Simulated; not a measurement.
# B4Fe, a composed functional: a self-consistent calculation at fixed positions

Program: an electronic-structure code (development build), plane waves with its own PAW datasets. The cell is a known structure type with other elements put in, then strained and with its atoms displaced. It was generated, and needn't be a real material.

## Input

Lengths are in Å, energies in eV and positions fractional. Keys for the starting density, mixing and convergence are left out.

```yaml
crystal:
  lattice:
    - [1.136722, 2.659438, 2.456792]
    - [1.155188, -2.669817, 2.459399]
    - [1.584135, -0.004278, -2.46135]
  atoms:
    - { symbol: B, position: [0.620297, 0.876285, 0.282529] }
    - { symbol: B, position: [0.097892, 0.439727, 0.737839] }
    - { symbol: B, position: [0.4657, 0.161015, 0.787761] }
    - { symbol: B, position: [0.862619, 0.569698, 0.195315] }
    - { symbol: Fe, position: [0.059726, 0.025855, 0.016521], spin: 2.8 }
  symmetry: { detect: false, time_reversal: true }
kpoints:
  mp_grid: { grid: [3, 3, 4], shift: [0, 0, 0] }
magnetization:
  spin_polarized: true
scf:
  occupations: { method: fermi_dirac }
hamiltonian:
  pseudopotentials: { kind: paw }
  xc: { exchange: pbesol, correlation: pbesol, exx: { coeff: 0.332 } }
basis:
  ecutwfc: 420
```

## Result

- Free energy: -5074.1557 eV per cell, -1014.8311 eV per atom (its zero depends on the PAW datasets)
- Energy extrapolated to zero smearing: -5074.1554 eV per cell
- Valence electrons: 28
- k-points at the start of the run: 19
- Spin: collinear
- Total spin moment of the cell: about 0.2 μB

Electrons near each atom are the smooth valence density's integral over a sphere (radii in Å: B 1.15, Fe 1.40). The spheres may overlap, only waves up to 11 Å⁻¹ are summed, and the values aren't ionic charges. The spin moments are the program's own, from other spheres that don't overlap.

| Atom | Electrons | Spin moment, μB |
|---|---|---|
| B 1 | 3.48 | 0.01 |
| B 2 | 3.39 | 0.01 |
| B 3 | 3.35 | 0.01 |
| B 4 | 3.73 | 0.01 |
| Fe 5 | 17.32 | 0.12 |

Long-wave Fourier components of the smooth valence density, as its integral over the cell times exp(-iG·r), in electrons:

| h k l | d, Å | Re | Im |
|---|---|---|---|
| 0 1 0 | 3.488 | 11.2 | -2.12 |
| 1 0 0 | 3.466 | 11.2 | -3.45 |
| 1 -1 0 | 2.665 | 9.24 | -2.43 |
| 1 0 -1 | 2.569 | 7.81 | -2.59 |
| 0 1 -1 | 2.562 | 7.69 | -0.59 |
| 0 0 1 | 2.476 | 10.3 | -1.08 |
| 1 1 -1 | 2.459 | 10.2 | -4.52 |
| 1 1 0 | 2.294 | 5.14 | -4.55 |
| 1 -1 -1 | 1.819 | 7.44 | -0.88 |
| 1 -1 1 | 1.808 | 7.06 | -2.84 |
| 0 2 -1 | 1.808 | 7.12 | -1.77 |
| 2 0 -1 | 1.806 | 5.75 | -4.74 |
| 0 2 0 | 1.744 | 7.03 | -2.36 |
| 2 0 0 | 1.733 | 5.44 | -5.00 |

This state isn't known to be the ground state.
